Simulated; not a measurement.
# KRh2P2, B3LYP: a self-consistent calculation at fixed positions

Program: an electronic-structure code (development build), plane waves with its own PAW datasets. The cell is strained, with displaced atoms. It was generated, and needn't be a real material.

## Input

Lengths are in Å, energies in eV and positions fractional. Keys for the starting density, mixing and convergence are left out.

```yaml
crystal:
  lattice:
    - [-0.077816, 4.001065, 0.121061]
    - [3.770916, -0.077816, -0.026919]
    - [1.891551, 1.759242, -6.591465]
  atoms:
    - { symbol: K, position: [0.996945, 0.004582, 0.044362], spin: 0.0 }
    - { symbol: Rh, position: [0.721919, 0.296103, 0.492827], spin: 1.0 }
    - { symbol: Rh, position: [0.190604, 0.806722, 0.508658], spin: -1.0 }
    - { symbol: P, position: [0.415514, 0.32441, 0.293559], spin: 0.0 }
    - { symbol: P, position: [0.589165, 0.617039, 0.72357], spin: 0.0 }
kpoints:
  mp_grid: { grid: [5, 5, 3], shift: [0, 0, 0] }
magnetization:
  spin_polarized: true
scf:
  occupations: { method: fermi_dirac, width: 0.0122 }
hamiltonian:
  pseudopotentials: { kind: paw }
  xc: b3lyp
basis:
  ecutwfc: 420
```

## Result

- Free energy: -15895.3129 eV per cell, -3179.0626 eV per atom (its zero depends on the PAW datasets)
- Energy extrapolated to zero smearing: -15895.3128 eV per cell
- Valence electrons: 53
- k-points at the start of the run: 38
- Spin: collinear, with every site's spin moment under 0.01 μB

Electrons near each atom are the smooth valence density's integral over a sphere (radii in Å: K 1.40, Rh 1.40, P 1.39). The spheres may overlap, only waves up to 11 Å⁻¹ are summed, and the values aren't ionic charges.

| Atom | Electrons |
|---|---|
| K 1 | 7.88 |
| Rh 2 | 16.74 |
| Rh 3 | 16.57 |
| P 4 | 5.30 |
| P 5 | 4.65 |

Long-wave Fourier components of the smooth valence density, as its integral over the cell times exp(-iG·r), in electrons:

| h k l | d, Å | Re | Im |
|---|---|---|---|
| 0 0 1 | 6.629 | -25.0 | -1.88 |
| 1 0 0 | 3.889 | 3.84 | 0.82 |
| 1 0 1 | 3.761 | 2.98 | -1.75 |
| 0 1 1 | 3.636 | 0.42 | -1.51 |
| 0 1 0 | 3.613 | 3.66 | -0.97 |
| 0 0 2 | 3.314 | 23.7 | -2.62 |
| 1 0 -1 | 3.056 | 4.33 | 0.74 |
| 0 1 2 | 2.885 | 9.40 | -3.38 |
| 1 0 2 | 2.878 | 7.20 | -2.87 |
| 0 1 -1 | 2.850 | 7.61 | 1.73 |
| 1 -1 0 | 2.796 | -8.99 | -11.7 |
| 1 1 1 | 2.688 | -12.5 | 0.04 |
| 1 -1 -1 | 2.625 | 20.0 | 12.0 |
| 1 -1 1 | 2.530 | 18.0 | 9.62 |

This state isn't known to be the ground state.
